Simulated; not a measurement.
# Nb4V2C4, PBE: a self-consistent calculation at fixed positions

Program: an electronic-structure code (development build), plane waves with its own PAW datasets. The cell is disordered. It was generated, and needn't be a real material.

## Input

Lengths are in Å, energies in eV and positions fractional. Keys for the starting density, mixing and convergence are left out.

```yaml
crystal:
  lattice:
    - [4.896534, -0.79708, 0.158635]
    - [0.583851, 4.436246, 0.179566]
    - [0.736041, 1.05619, 5.069825]
  atoms:
    - { symbol: Nb, position: [0.248903, 0.189454, 0.835204] }
    - { symbol: Nb, position: [0.730276, 0.244885, 0.557784] }
    - { symbol: Nb, position: [0.890585, 0.490886, 0.053297] }
    - { symbol: Nb, position: [0.408654, 0.69028, 0.459387] }
    - { symbol: V, position: [0.226071, 0.218923, 0.340359] }
    - { symbol: V, position: [0.424553, 0.657877, 0.964051] }
    - { symbol: C, position: [0.92373, 0.874257, 0.458352] }
    - { symbol: C, position: [0.004859, 0.557653, 0.641675] }
    - { symbol: C, position: [0.874447, 0.91084, 0.157672] }
    - { symbol: C, position: [0.677111, 0.112293, 0.975966] }
kpoints:
  mp_grid: { grid: [4, 4, 4], shift: [0.5, 0.0, 0.5] }
magnetization:
  spin_polarized: false
scf:
  occupations: { method: fermi_dirac }
  lower_state_search: "off"
hamiltonian:
  pseudopotentials: { kind: paw }
  xc: pbe
basis:
  ecutwfc: 420
```

## Result

- Free energy: -25027.6727 eV per cell, -2502.7673 eV per atom (its zero depends on the PAW datasets)
- Energy extrapolated to zero smearing: -25027.5508 eV per cell
- Valence electrons: 94
- k-points at the start of the run: 32
- Spin: not polarised

Electrons near each atom are the smooth valence density's integral over a sphere (radii in Å: Nb 1.40, V 1.40, C 1.06). The spheres may overlap, only waves up to 11 Å⁻¹ are summed, and the values aren't ionic charges.

| Atom | Electrons |
|---|---|
| Nb 1 | 12.12 |
| Nb 2 | 12.24 |
| Nb 3 | 12.23 |
| Nb 4 | 12.00 |
| V 5 | 13.08 |
| V 6 | 12.78 |
| C 7 | 4.19 |
| C 8 | 4.24 |
| C 9 | 4.13 |
| C 10 | 4.01 |

Long-wave Fourier components of the smooth valence density, as its integral over the cell times exp(-iG·r), in electrons:

| h k l | d, Å | Re | Im |
|---|---|---|---|
| 0 0 1 | 4.997 | 0.04 | -0.79 |
| 1 0 0 | 4.905 | -2.87 | -8.35 |
| 0 1 0 | 4.318 | -8.53 | -8.55 |
| 0 1 1 | 3.801 | -3.60 | 4.76 |
| 1 0 1 | 3.797 | 0.12 | -3.58 |
| 1 -1 0 | 3.355 | 1.92 | 8.12 |
| 1 0 -1 | 3.264 | 0.88 | 4.36 |
| 1 1 0 | 3.138 | -0.02 | -9.82 |
| 1 1 1 | 3.087 | -8.08 | -1.42 |
| 1 -1 -1 | 2.928 | -0.85 | 5.92 |
| 0 1 -1 | 2.909 | -7.42 | 5.71 |
| 1 -1 1 | 2.662 | 1.12 | -5.76 |
| 0 0 2 | 2.499 | 16.2 | 7.89 |
| 0 1 2 | 2.463 | -5.27 | 15.0 |

This state isn't known to be the ground state.
